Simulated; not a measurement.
# BCH3Cl, r2SCAN: a self-consistent calculation at fixed positions

Program: an electronic-structure code (development build), plane waves with its own PAW datasets. The system is an isolated atom, molecule or cluster in a periodic box.

## Input

Lengths are in Å, energies in eV and positions fractional. Keys for the starting density, mixing and convergence are left out.

```yaml
crystal:
  lattice:
    - [13.260003, 0.0, 0.0]
    - [0.0, 13.260003, 0.0]
    - [0.0, 0.0, 13.260003]
  atoms:
    - { symbol: B, position: [0.5, 0.5, 0.5] }
    - { symbol: C, position: [0.5, 0.5, 0.625294903] }
    - { symbol: H, position: [0.5, 0.577597208, 0.652421593] }
    - { symbol: H, position: [0.432798847, 0.461201396, 0.652421593] }
    - { symbol: H, position: [0.567201153, 0.461201396, 0.652421593] }
    - { symbol: Cl, position: [0.5, 0.5, 0.363922456] }
kpoints:
  mp_grid: { grid: [1, 1, 1], shift: [0.0, 0.0, 0.0] }
magnetization:
  spin_polarized: true
scf:
  occupations: { method: fermi_dirac, width: 0.0134 }
hamiltonian:
  pseudopotentials: { kind: paw }
  xc: r2scan
basis:
  ecutwfc: 500
```

## Result

- Free energy: -1538.3198 eV per cell, -256.3866 eV per atom (its zero depends on the PAW datasets)
- Energy extrapolated to zero smearing: -1538.3198 eV per cell
- Valence electrons: 17
- k-points at the start of the run: 1
- Spin: collinear
- Total spin moment of the cell: about 1.0 μB

Electrons near each atom are the smooth valence density's integral over a sphere (radii in Å: B 1.15, C 1.06, H 0.66, Cl 1.28). The spheres may overlap, only waves up to 11 Å⁻¹ are summed, and the values aren't ionic charges. The spin moments are the program's own, from other spheres that don't overlap.

| Atom | Electrons | Spin moment, μB |
|---|---|---|
| B 1 | 2.78 | 0.31 |
| C 2 | 4.47 | -0.02 |
| H 3 | 0.86 | 0.00 |
| H 4 | 0.87 | 0.01 |
| H 5 | 0.87 | 0.01 |
| Cl 6 | 6.27 | 0.02 |

Long-wave Fourier components of the smooth valence density, as its integral over the cell times exp(-iG·r), in electrons:

| h k l | d, Å | Re | Im |
|---|---|---|---|
| 0 0 1 | 13.260 | -11.7 | -0.07 |
| 0 1 0 | 13.260 | -16.3 | -0.01 |
| 1 0 0 | 13.260 | -16.2 | 0.00 |
| 0 1 1 | 9.376 | 11.3 | 0.12 |
| 0 1 -1 | 9.376 | 11.2 | -0.11 |
| 1 0 1 | 9.376 | 11.2 | 0.12 |
| 1 0 -1 | 9.376 | 11.2 | -0.12 |
| 1 1 0 | 9.376 | 15.6 | -0.02 |
| 1 -1 0 | 9.376 | 15.6 | 0.02 |
| 1 1 1 | 7.656 | -10.7 | -0.15 |
| 1 1 -1 | 7.656 | -10.8 | 0.18 |
| 1 -1 1 | 7.656 | -10.8 | -0.18 |
| 1 -1 -1 | 7.656 | -10.7 | 0.15 |
| 0 0 2 | 6.630 | 0.73 | -0.03 |

This state isn't known to be the ground state.
